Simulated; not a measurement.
# MnHo6Bi2, PBE: a self-consistent calculation at fixed positions

Program: an electronic-structure code (development build), plane waves with its own PAW datasets. The cell is a known structure type with other elements put in, then strained and with its atoms displaced. It was generated, and needn't be a real material.

## Input

Lengths are in Å, energies in eV and positions fractional. Keys for the starting density, mixing and convergence are left out.

```yaml
crystal:
  lattice:
    - [8.229425, -0.497027, 0.053825]
    - [-4.545151, 7.554696, 0.027401]
    - [0.027263, 0.031767, 4.096594]
  atoms:
    - { symbol: Mn, position: [0.9949, 0.991333, 0.512956] }
    - { symbol: Ho, position: [0.241549, 0.014201, 0.992156] }
    - { symbol: Ho, position: [0.753697, 0.751309, 0.001037] }
    - { symbol: Ho, position: [0.994312, 0.236794, 0.999776] }
    - { symbol: Ho, position: [0.600936, 0.00226, 0.499674] }
    - { symbol: Ho, position: [0.39525, 0.427521, 0.500239] }
    - { symbol: Ho, position: [0.980495, 0.623339, 0.505009] }
    - { symbol: Bi, position: [0.312893, 0.65344, 0.003021] }
    - { symbol: Bi, position: [0.647072, 0.324528, 0.005277] }
kpoints:
  mp_grid: { grid: [3, 3, 5], shift: [0.0, 0.0, 0.0] }
magnetization:
  spin_polarized: false
scf:
  occupations: { method: fermi_dirac }
  lower_state_search: "off"
hamiltonian:
  pseudopotentials: { kind: paw }
  xc: pbe
basis:
  ecutwfc: 420
```

## Result

- Free energy: -96596.5971 eV per cell, -10732.9552 eV per atom (its zero depends on the PAW datasets)
- Energy extrapolated to zero smearing: -96594.6220 eV per cell
- Valence electrons: 171
- k-points at the start of the run: 23
- Spin: not polarised

Electrons near each atom are the smooth valence density's integral over a sphere (radii in Å: Mn 1.40, Ho 1.40, Bi 1.40). The spheres may overlap, only waves up to 11 Å⁻¹ are summed, and the values aren't ionic charges.

| Atom | Electrons |
|---|---|
| Mn 1 | 14.44 |
| Ho 2 | 19.08 |
| Ho 3 | 19.08 |
| Ho 4 | 19.01 |
| Ho 5 | 18.94 |
| Ho 6 | 18.97 |
| Ho 7 | 18.95 |
| Bi 8 | 13.07 |
| Bi 9 | 13.07 |

Long-wave Fourier components of the smooth valence density, as its integral over the cell times exp(-iG·r), in electrons:

| h k l | d, Å | Re | Im |
|---|---|---|---|
| 1 -1 0 | 7.525 | 15.2 | -1.18 |
| 0 1 0 | 7.266 | 9.61 | 2.91 |
| 1 0 0 | 6.794 | 10.0 | 1.46 |
| 1 -2 0 | 4.405 | -9.84 | -1.76 |
| 0 0 1 | 4.096 | 8.68 | 1.67 |
| 2 -1 0 | 4.093 | 3.84 | -8.33 |
| 1 1 0 | 3.967 | -0.86 | 7.41 |
| 2 -2 0 | 3.763 | 2.61 | 1.52 |
| 0 2 0 | 3.633 | 12.1 | -8.59 |
| 1 -1 1 | 3.605 | 5.16 | 0.60 |
| 0 1 1 | 3.593 | 4.26 | -4.79 |
| 1 -1 -1 | 3.590 | 3.18 | -1.29 |
| 0 1 -1 | 3.543 | 4.91 | -7.82 |
| 1 0 1 | 3.539 | 5.47 | -0.79 |

This state isn't known to be the ground state.
